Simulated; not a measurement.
# Pb2F12Zn2P, a composed functional: a self-consistent calculation at fixed positions

Program: an electronic-structure code (development build), plane waves with its own PAW datasets. The cell is a crystal's, with a point defect. It was generated, and needn't be a real material.

## Input

Lengths are in Å, energies in eV and positions fractional. Keys for the starting density, mixing and convergence are left out.

```yaml
crystal:
  lattice:
    - [7.824777, 4.479878, 0.000626]
    - [-2.612242, 4.486777, -3.2e-05]
    - [0.00229, -2.989893, 4.709896]
  atoms:
    - { symbol: Pb, position: [0.248788, 0.709894, 0.504148] }
    - { symbol: Pb, position: [0.748167, 0.275593, 0.526046] }
    - { symbol: F, position: [0.127706, 0.701827, 0.784218] }
    - { symbol: F, position: [0.628531, 0.19943, 0.745324] }
    - { symbol: F, position: [0.471174, 0.673951, 0.789811] }
    - { symbol: F, position: [0.963134, 0.199079, 0.794177] }
    - { symbol: F, position: [0.305488, 0.242036, 0.76015] }
    - { symbol: F, position: [0.830305, 0.676314, 0.769919] }
    - { symbol: F, position: [0.382028, 0.764611, 0.245128] }
    - { symbol: F, position: [0.862437, 0.247819, 0.238458] }
    - { symbol: F, position: [0.016965, 0.782654, 0.208527] }
    - { symbol: F, position: [0.548663, 0.343156, 0.257253] }
    - { symbol: F, position: [0.21264, 0.262245, 0.205668] }
    - { symbol: F, position: [0.671442, 0.787307, 0.2178] }
    - { symbol: Zn, position: [0.981821, 0.01538, 0.00671] }
    - { symbol: Zn, position: [0.497796, 0.544682, 0.995227] }
    - { symbol: P, position: [0.572247, 0.021208, 0.944156] }
kpoints:
  mp_grid: { grid: [2, 4, 4], shift: [0.0, 0.0, 0.5] }
magnetization:
  spin_polarized: false
scf:
  occupations: { method: fermi_dirac }
  lower_state_search: "off"
hamiltonian:
  pseudopotentials: { kind: paw }
  xc: { exchange: { rpbe: 0.69, rpw86: 0.31 }, correlation: lyp }
basis:
  ecutwfc: 420
```

## Result

- Free energy: -41026.5569 eV per cell, -2413.3269 eV per atom (its zero depends on the PAW datasets)
- Energy extrapolated to zero smearing: -41026.4624 eV per cell
- Valence electrons: 141
- k-points at the start of the run: 16
- Spin: not polarised

Electrons near each atom are the smooth valence density's integral over a sphere (radii in Å: Pb 1.40, F 0.96, Zn 1.40, P 1.39). The spheres may overlap, only waves up to 11 Å⁻¹ are summed, and the values aren't ionic charges.

| Atom | Electrons |
|---|---|
| Pb 1 | 11.94 |
| Pb 2 | 12.50 |
| F 3 | 6.66 |
| F 4 | 6.80 |
| F 5 | 7.06 |
| F 6 | 6.73 |
| F 7 | 6.66 |
| F 8 | 6.84 |
| F 9 | 6.73 |
| F 10 | 6.76 |
| F 11 | 6.67 |
| F 12 | 6.78 |
| F 13 | 6.69 |
| F 14 | 6.80 |
| Zn 15 | 12.12 |
| Zn 16 | 13.78 |
| P 17 | 5.30 |

Long-wave Fourier components of the smooth valence density, as its integral over the cell times exp(-iG·r), in electrons:

| h k l | d, Å | Re | Im |
|---|---|---|---|
| 1 0 0 | 8.590 | -4.59 | 3.94 |
| 1 0 -1 | 4.788 | 1.14 | -0.14 |
| 0 0 1 | 4.710 | 13.2 | 2.61 |
| 0 1 -1 | 4.547 | 3.27 | 6.79 |
| 0 1 0 | 4.547 | -4.60 | 0.93 |
| 1 -1 0 | 4.299 | 1.17 | 7.65 |
| 2 0 0 | 4.295 | 5.62 | 1.36 |
| 1 1 -1 | 4.275 | 2.20 | -1.12 |
| 1 -1 1 | 3.804 | 39.2 | 1.70 |
| 2 0 -1 | 3.800 | 39.8 | 1.31 |
| 1 1 0 | 3.787 | 37.3 | 1.21 |
| 1 0 1 | 3.685 | 1.20 | 2.09 |
| 2 -1 0 | 3.392 | 2.74 | -8.99 |
| 2 1 -1 | 3.368 | -5.69 | 1.99 |

This state isn't known to be the ground state.
